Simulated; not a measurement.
# In2Ge4Pr4, PBE: a self-consistent calculation at fixed positions

Program: an electronic-structure code (development build), plane waves with its own PAW datasets. The cell is disordered. It was generated, and needn't be a real material.

## Input

Lengths are in Å, energies in eV and positions fractional. Keys for the starting density, mixing and convergence are left out.

```yaml
crystal:
  lattice:
    - [5.42035, 0.761238, 0.657508]
    - [-0.219554, 7.472226, 0.004354]
    - [1.889398, -0.057081, 6.78985]
  atoms:
    - { symbol: In, position: [0.006205, 0.414485, 0.886302] }
    - { symbol: In, position: [0.224285, 0.71814, 0.942222] }
    - { symbol: Ge, position: [0.46318, 0.489307, 0.61827] }
    - { symbol: Ge, position: [0.61844, 0.908253, 0.769526] }
    - { symbol: Ge, position: [0.003535, 0.069693, 0.961466] }
    - { symbol: Ge, position: [0.132812, 0.875101, 0.638382] }
    - { symbol: Pr, position: [0.020712, 0.574037, 0.408503] }
    - { symbol: Pr, position: [0.607527, 0.765764, 0.169709] }
    - { symbol: Pr, position: [0.887398, 0.125696, 0.41176] }
    - { symbol: Pr, position: [0.46244, 0.258739, 0.026367] }
kpoints:
  mp_grid: { grid: [4, 3, 3], shift: [0.5, 0.0, 0.0] }
magnetization:
  spin_polarized: false
scf:
  occupations: { method: fermi_dirac, width: 0.0151 }
  lower_state_search: "off"
hamiltonian:
  pseudopotentials: { kind: paw }
  xc: pbe
basis:
  ecutwfc: 420
```

## Result

- Free energy: -56111.3201 eV per cell, -5611.1320 eV per atom (its zero depends on the PAW datasets)
- Energy extrapolated to zero smearing: -56111.2911 eV per cell
- Valence electrons: 134
- k-points at the start of the run: 18
- Spin: not polarised

Electrons near each atom are the smooth valence density's integral over a sphere (radii in Å: In 1.40, Ge 1.40, Pr 1.40). The spheres may overlap, only waves up to 11 Å⁻¹ are summed, and the values aren't ionic charges.

| Atom | Electrons |
|---|---|
| In 1 | 11.67 |
| In 2 | 11.79 |
| Ge 3 | 12.91 |
| Ge 4 | 12.99 |
| Ge 5 | 13.06 |
| Ge 6 | 13.02 |
| Pr 7 | 10.47 |
| Pr 8 | 10.45 |
| Pr 9 | 10.42 |
| Pr 10 | 10.47 |

Long-wave Fourier components of the smooth valence density, as its integral over the cell times exp(-iG·r), in electrons:

| h k l | d, Å | Re | Im |
|---|---|---|---|
| 0 1 0 | 7.417 | 4.91 | 12.4 |
| 0 0 1 | 6.515 | 13.2 | 23.3 |
| 1 0 0 | 5.066 | 11.7 | -6.01 |
| 0 1 -1 | 5.051 | 13.8 | -10.8 |
| 1 0 1 | 5.037 | 9.12 | -6.03 |
| 0 1 1 | 4.752 | 1.76 | -1.27 |
| 1 1 0 | 4.448 | 16.1 | 4.75 |
| 1 1 1 | 4.322 | -12.7 | 4.35 |
| 1 -1 1 | 4.027 | -3.73 | 5.01 |
| 1 -1 0 | 3.960 | 0.51 | 15.6 |
| 0 2 0 | 3.708 | 8.17 | 7.34 |
| 1 0 -1 | 3.417 | -7.55 | -1.57 |
| 1 0 2 | 3.390 | 12.4 | 17.7 |
| 0 2 -1 | 3.312 | 7.41 | -17.6 |

This state isn't known to be the ground state.
